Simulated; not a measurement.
# Mn3ZnN2CaCd3, PBE: a self-consistent calculation at fixed positions

Program: an electronic-structure code (development build), plane waves with its own PAW datasets. The cell is a stack of two films. It was generated, and needn't be a real material.

## Input

Lengths are in Å, energies in eV and positions fractional. Keys for the starting density, mixing and convergence are left out.

```yaml
crystal:
  lattice:
    - [4.134888, -0.034885, 0.077937]
    - [-0.034885, 4.037961, -0.024891]
    - [0.169997, -0.054294, 8.95917]
  atoms:
    - { symbol: Mn, position: [0.956723, 0.367139, 0.268449], spin: 4.5 }
    - { symbol: Mn, position: [0.447518, 0.401585, 0.084539], spin: 4.5 }
    - { symbol: Mn, position: [0.978769, 0.888062, 0.08819], spin: 4.5 }
    - { symbol: Zn, position: [0.437581, 0.913229, 0.282859] }
    - { symbol: "N", position: [0.973263, 0.368755, 0.089317] }
    - { symbol: Ca, position: [0.248016, 0.403172, 0.549503] }
    - { symbol: "N", position: [0.693501, 0.928169, 0.837494] }
    - { symbol: Cd, position: [0.713865, 0.409299, 0.839394] }
    - { symbol: Cd, position: [0.711767, 0.930512, 0.561173] }
    - { symbol: Cd, position: [0.223915, 0.92391, 0.846395] }
kpoints:
  mp_grid: { grid: [4, 5, 2], shift: [0.5, 0.5, 0.0] }
magnetization:
  spin_polarized: true
scf:
  occupations: { method: cold, width: 0.1782 }
hamiltonian:
  pseudopotentials: { kind: paw }
  xc: pbe
basis:
  ecutwfc: 420
```

## Result

- Free energy: -42356.5756 eV per cell, -4235.6576 eV per atom (its zero depends on the PAW datasets)
- Energy extrapolated to zero smearing: -42356.5717 eV per cell
- Valence electrons: 137
- k-points at the start of the run: 20
- Spin: collinear
- Total spin moment of the cell: about 2.3 μB

Electrons near each atom are the smooth valence density's integral over a sphere (radii in Å: Mn 1.40, Zn 1.40, N 1.02, Ca 1.40, Cd 1.40). The spheres may overlap, only waves up to 11 Å⁻¹ are summed, and the values aren't ionic charges. The spin moments are the program's own, from other spheres that don't overlap.

| Atom | Electrons | Spin moment, μB |
|---|---|---|
| Mn 1 | 15.38 | 1.86 |
| Mn 2 | 14.75 | 2.24 |
| Mn 3 | 14.89 | -2.46 |
| Zn 4 | 11.31 | -0.03 |
| N 5 | 5.32 | -0.02 |
| Ca 6 | 8.65 | 0.01 |
| N 7 | 4.99 | 0.04 |
| Cd 8 | 19.36 | 0.01 |
| Cd 9 | 18.91 | 0.00 |
| Cd 10 | 19.32 | -0.01 |

Long-wave Fourier components of the smooth valence density, as its integral over the cell times exp(-iG·r), in electrons:

| h k l | d, Å | Re | Im |
|---|---|---|---|
| 0 0 1 | 8.954 | 21.6 | 2.91 |
| 0 0 2 | 4.477 | -4.88 | -0.79 |
| 1 0 0 | 4.132 | 1.03 | 9.95 |
| 0 1 0 | 4.037 | 9.90 | -2.79 |
| 1 0 1 | 3.807 | -1.89 | -15.9 |
| 1 0 -1 | 3.699 | 14.2 | 1.19 |
| 0 1 -1 | 3.697 | -2.23 | -11.9 |
| 0 1 1 | 3.664 | -14.8 | 4.48 |
| 1 0 2 | 3.095 | 0.47 | -2.29 |
| 0 1 -2 | 3.016 | 2.95 | 2.68 |
| 0 0 3 | 2.985 | -31.7 | 14.5 |
| 1 0 -2 | 2.981 | -5.59 | 5.81 |
| 0 1 2 | 2.981 | 2.96 | 5.83 |
| 1 -1 0 | 2.912 | -3.52 | -3.91 |

This state isn't known to be the ground state.
